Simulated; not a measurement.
# O6B2Tl6, PBE: a self-consistent calculation at fixed positions

Program: an electronic-structure code (development build), plane waves with its own PAW datasets. The cell is strained, with displaced atoms. It was generated, and needn't be a real material.

## Input

Lengths are in Å, energies in eV and positions fractional. Keys for the starting density, mixing and convergence are left out.

```yaml
crystal:
  lattice:
    - [9.061155, 0.082746, -0.067642]
    - [-4.458917, 7.842867, -0.000454]
    - [-0.027531, -0.016108, 3.565204]
  atoms:
    - { symbol: O, position: [0.565148, 0.17483, 0.226139] }
    - { symbol: O, position: [0.411508, 0.599792, 0.766081] }
    - { symbol: O, position: [0.818067, 0.395764, 0.298174] }
    - { symbol: O, position: [0.422832, 0.835172, 0.761965] }
    - { symbol: O, position: [0.589522, 0.427822, 0.23835] }
    - { symbol: O, position: [0.134027, 0.568509, 0.766046] }
    - { symbol: B, position: [0.676252, 0.318374, 0.208576] }
    - { symbol: B, position: [0.332734, 0.66615, 0.734791] }
    - { symbol: Tl, position: [0.289573, 0.341188, 0.251762] }
    - { symbol: Tl, position: [0.941765, 0.291141, 0.773757] }
    - { symbol: Tl, position: [0.659086, 0.953702, 0.254568] }
    - { symbol: Tl, position: [0.709188, 0.635643, 0.749609] }
    - { symbol: Tl, position: [0.048402, 0.708883, 0.288261] }
    - { symbol: Tl, position: [0.354854, 0.049886, 0.724656] }
kpoints:
  mp_grid: { grid: [3, 3, 5], shift: [0.5, 0.5, 0.5] }
magnetization:
  spin_polarized: false
scf:
  occupations: { method: fermi_dirac }
  lower_state_search: "off"
hamiltonian:
  pseudopotentials: { kind: paw }
  xc: pbe
basis:
  ecutwfc: 420
```

## Result

- Free energy: -72379.3221 eV per cell, -5169.9516 eV per atom (its zero depends on the PAW datasets)
- Energy extrapolated to zero smearing: -72379.3216 eV per cell
- Valence electrons: 120
- k-points at the start of the run: 23
- Spin: not polarised

Electrons near each atom are the smooth valence density's integral over a sphere (radii in Å: O 0.95, B 1.15, Tl 1.40). The spheres may overlap, only waves up to 11 Å⁻¹ are summed, and the values aren't ionic charges.

| Atom | Electrons |
|---|---|
| O 1 | 6.03 |
| O 2 | 6.08 |
| O 3 | 6.06 |
| O 4 | 5.87 |
| O 5 | 5.71 |
| O 6 | 5.68 |
| B 7 | 6.89 |
| B 8 | 6.17 |
| Tl 9 | 11.19 |
| Tl 10 | 11.28 |
| Tl 11 | 11.20 |
| Tl 12 | 11.23 |
| Tl 13 | 11.21 |
| Tl 14 | 11.26 |

Long-wave Fourier components of the smooth valence density, as the integral over the cell of the density times exp(-iG·r), in electrons:

| h k l | d, Å | Re | Im |
|---|---|---|---|
| 1 0 0 | 7.917 | -13.7 | 1.91 |
| 0 1 0 | 7.883 | -14.3 | -1.77 |
| 1 -1 0 | 7.794 | -16.1 | -2.04 |
| 1 1 0 | 4.582 | -12.0 | -1.01 |
| 2 -1 0 | 4.530 | -10.1 | 0.34 |
| 1 -2 0 | 4.511 | -12.6 | 0.89 |
| 2 0 0 | 3.958 | -2.58 | 0.62 |
| 0 2 0 | 3.942 | -3.80 | -0.69 |
| 2 -2 0 | 3.897 | -6.14 | -1.12 |
| 0 0 1 | 3.565 | -1.11 | 0.30 |
| 1 0 -1 | 3.272 | -13.9 | -0.13 |
| 0 1 -1 | 3.259 | 12.9 | -0.88 |
| 1 -1 -1 | 3.252 | 13.3 | 6.17 |
| 0 1 1 | 3.238 | -14.3 | -3.09 |

This state isn't known to be the ground state.
